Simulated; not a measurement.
# B2Re6, revPBE: a self-consistent calculation at fixed positions

Program: an electronic-structure code (development build), plane waves with its own PAW datasets. The cell matches entry 1511311 of the Crystallography Open Database, at 0.998 times its volume per atom.

## Input

Lengths are in Å, energies in eV and positions fractional. Keys for the starting density, mixing and convergence are left out.

```yaml
crystal:
  lattice:
    - [1.4438662, 4.65284634, 0.0]
    - [1.4438662, -4.65284634, 0.0]
    - [0.0, 0.0, -7.2523051]
  atoms:
    - { symbol: B, position: [0.744, 0.256, 0.75] }
    - { symbol: B, position: [0.256, 0.744, 0.25] }
    - { symbol: Re, position: [0.4262, 0.5738, 0.75] }
    - { symbol: Re, position: [0.5738, 0.4262, 0.25] }
    - { symbol: Re, position: [0.1345, 0.8655, 0.938] }
    - { symbol: Re, position: [0.8655, 0.1345, 0.438] }
    - { symbol: Re, position: [0.8655, 0.1345, 0.062] }
    - { symbol: Re, position: [0.1345, 0.8655, 0.562] }
kpoints:
  mp_grid: { grid: [6, 6, 3], shift: [0.5, 0.5, 0.0] }
magnetization:
  spin_polarized: false
scf:
  occupations: { method: fermi_dirac }
  lower_state_search: "off"
hamiltonian:
  pseudopotentials: { kind: paw }
  xc: revpbe
basis:
  ecutwfc: 420
```

## Result

- Free energy: -65578.6864 eV per cell, -8197.3358 eV per atom (its zero depends on the PAW datasets)
- Energy extrapolated to zero smearing: -65578.6189 eV per cell
- Valence electrons: 96
- k-points at the start of the run: 24
- Spin: not polarised

Electrons near each atom are the smooth valence density's integral over a sphere (radii in Å: B 1.15, Re 1.40). The spheres may overlap, only waves up to 11 Å⁻¹ are summed, and the values aren't ionic charges.

| Atom | Electrons |
|---|---|
| B 1 | 3.39 |
| B 2 | 3.39 |
| Re 3 | 14.03 |
| Re 4 | 14.03 |
| Re 5 | 14.10 |
| Re 6 | 14.10 |
| Re 7 | 14.10 |
| Re 8 | 14.10 |

Long-wave Fourier components of the smooth valence density, as its integral over the cell times exp(-iG·r), in electrons:

| h k l | d, Å | Re | Im |
|---|---|---|---|
| 1 -1 0 | 4.653 | 4.07 | 0.00 |
| 1 -1 1 | 3.916 | -0.63 | 0.00 |
| 1 -1 -1 | 3.916 | 0.63 | 0.00 |
| 0 0 2 | 3.626 | 4.81 | 0.00 |
| 1 -1 2 | 2.860 | -9.33 | 0.00 |
| 1 -1 -2 | 2.860 | -9.33 | 0.00 |
| 0 1 0 | 2.758 | 6.36 | 0.00 |
| 1 0 0 | 2.758 | 6.36 | 0.00 |
| 0 1 1 | 2.578 | -11.8 | 0.00 |
| 0 1 -1 | 2.578 | 11.8 | 0.00 |
| 1 0 1 | 2.578 | 11.8 | 0.00 |
| 1 0 -1 | 2.578 | -11.8 | 0.00 |
| 2 -2 0 | 2.326 | -24.5 | 0.00 |
| 2 -2 1 | 2.215 | -12.6 | 0.00 |

This state isn't known to be the ground state.
